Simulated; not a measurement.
# GeI4, PBE0 with spin-orbit coupling: a self-consistent calculation at fixed positions

Program: an electronic-structure code (development build), plane waves with its own PAW datasets. The cell is a known structure type with other elements put in, at an estimated volume. It was generated, and needn't be a real material.

## Input

Lengths are in Å, energies in eV and positions fractional. Keys for the starting density, mixing and convergence are left out.

```yaml
crystal:
  lattice:
    - [6.117562, 0.0, 0.0]
    - [0.0, 6.117562, 0.0]
    - [0.0, 0.0, 6.117562]
  atoms:
    - { symbol: Ge, position: [0.0, 0.0, 0.0] }
    - { symbol: I, position: [0.25, 0.25, 0.25] }
    - { symbol: I, position: [0.75, 0.75, 0.25] }
    - { symbol: I, position: [0.25, 0.75, 0.75] }
    - { symbol: I, position: [0.75, 0.25, 0.75] }
kpoints:
  mp_grid: { grid: [2, 2, 2], shift: [0, 0, 0] }
magnetization:
  noncollinear: true
  spin_orbit: true
scf:
  occupations: { method: fermi_dirac }
hamiltonian:
  pseudopotentials: { kind: paw_fr }
  xc: pbe0
basis:
  ecutwfc: 420
```

## Result

The hybrid ran on the mesh above. Its free energy and density were then corrected to a 3×3×3 mesh, by adding the change that a PBE run showed between the two meshes.

- Free energy: -34354.3259 eV per cell, -6870.8652 eV per atom (its zero depends on the PAW datasets)
- Valence electrons: 82
- k-points at the start of the run: 4
- Spin: spinor wavefunctions, with every site's spin moment under 0.01 μB

Electrons near each atom are the smooth valence density's integral over a sphere (radii in Å: Ge 1.40, I 1.40). The spheres may overlap, only waves up to 11 Å⁻¹ are summed, and the values aren't ionic charges.

| Atom | Electrons |
|---|---|
| Ge 1 | 12.64 |
| I 2 | 15.07 |
| I 3 | 15.07 |
| I 4 | 15.07 |
| I 5 | 15.07 |

Long-wave Fourier components of the smooth valence density, as the integral over the cell of the density times exp(-iG·r), in electrons:

| h k l | d, Å | Re | Im |
|---|---|---|---|
| 0 0 1 | 6.118 | 12.5 | 0.00 |
| 0 1 0 | 6.118 | 12.5 | 0.00 |
| 1 0 0 | 6.118 | 12.5 | 0.00 |
| 0 1 1 | 4.326 | 10.9 | 0.00 |
| 0 1 -1 | 4.326 | 10.9 | 0.00 |
| 1 0 1 | 4.326 | 10.9 | 0.00 |
| 1 0 -1 | 4.326 | 10.9 | 0.00 |
| 1 1 0 | 4.326 | 10.9 | 0.00 |
| 1 -1 0 | 4.326 | 10.9 | 0.00 |
| 1 1 1 | 3.532 | 10.4 | 45.8 |
| 1 1 -1 | 3.532 | 10.4 | -45.8 |
| 1 -1 1 | 3.532 | 10.4 | -45.8 |
| 1 -1 -1 | 3.532 | 10.4 | 45.8 |
| 0 0 2 | 3.059 | -31.4 | 0.00 |

This state isn't known to be the ground state.
